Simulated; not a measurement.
# F8Ba2Ag2, r2SCAN: a self-consistent calculation at fixed positions

Program: an electronic-structure code (development build), plane waves with its own PAW datasets. The cell is a known structure type with other elements put in, at an estimated volume. It was generated, and needn't be a real material.

## Input

Lengths are in Å, energies in eV and positions fractional. Keys for the starting density, mixing and convergence are left out.

```yaml
crystal:
  lattice:
    - [4.60962, 0.0, 0.0]
    - [2.30481, -7.19455, 0.0]
    - [0.0, 0.0, -5.716711]
  atoms:
    - { symbol: F, position: [0.9321, 0.1358, 0.965] }
    - { symbol: F, position: [0.0679, 0.8642, 0.465] }
    - { symbol: F, position: [0.4812, 0.0376, 0.6635] }
    - { symbol: F, position: [0.5188, 0.9624, 0.1635] }
    - { symbol: F, position: [0.302, 0.396, 0.7573] }
    - { symbol: F, position: [0.698, 0.604, 0.2573] }
    - { symbol: F, position: [0.3291, 0.3418, 0.245] }
    - { symbol: F, position: [0.6709, 0.6582, 0.745] }
    - { symbol: Ba, position: [0.137, 0.726, 0.0] }
    - { symbol: Ba, position: [0.863, 0.274, 0.5] }
    - { symbol: Ag, position: [0.4074, 0.1852, 0.9761] }
    - { symbol: Ag, position: [0.5926, 0.8148, 0.4761] }
kpoints:
  mp_grid: { grid: [4, 3, 3], shift: [0.0, 0.0, 0.5] }
magnetization:
  spin_polarized: false
scf:
  occupations: { method: fermi_dirac }
  lower_state_search: "off"
hamiltonian:
  pseudopotentials: { kind: paw }
  xc: r2scan
basis:
  ecutwfc: 500
```

## Result

- Free energy: -33622.8053 eV per cell, -2801.9004 eV per atom (its zero depends on the PAW datasets)
- Energy extrapolated to zero smearing: -33622.7555 eV per cell
- Valence electrons: 114
- k-points at the start of the run: 14
- Spin: not polarised

Electrons near each atom are the smooth valence density's integral over a sphere (radii in Å: F 0.96, Ba 1.40, Ag 1.40). The spheres may overlap, only waves up to 11 Å⁻¹ are summed, and the values aren't ionic charges.

| Atom | Electrons |
|---|---|
| F 1 | 6.71 |
| F 2 | 6.71 |
| F 3 | 6.77 |
| F 4 | 6.77 |
| F 5 | 6.76 |
| F 6 | 6.76 |
| F 7 | 6.78 |
| F 8 | 6.78 |
| Ba 9 | 7.27 |
| Ba 10 | 7.27 |
| Ag 11 | 18.62 |
| Ag 12 | 18.62 |

Long-wave Fourier components of the smooth valence density, as its integral over the cell times exp(-iG·r), in electrons:

| h k l | d, Å | Re | Im |
|---|---|---|---|
| 0 1 0 | 7.195 | 15.3 | 0.00 |
| 0 1 1 | 4.476 | 5.98 | -25.2 |
| 0 1 -1 | 4.476 | -5.98 | -25.2 |
| 1 0 0 | 4.390 | -29.1 | 0.00 |
| 1 1 0 | 4.390 | -29.1 | 0.00 |
| 0 2 0 | 3.597 | -20.7 | 0.00 |
| 1 0 1 | 3.482 | 3.18 | -16.8 |
| 1 0 -1 | 3.482 | -3.18 | -16.8 |
| 1 1 1 | 3.482 | -3.18 | 16.8 |
| 1 1 -1 | 3.482 | 3.18 | 16.8 |
| 1 2 0 | 3.324 | 11.6 | 0.00 |
| 1 -1 0 | 3.324 | 11.6 | 0.00 |
| 0 2 1 | 3.045 | 9.02 | -27.8 |
| 0 2 -1 | 3.045 | -9.02 | -27.8 |

This state isn't known to be the ground state.
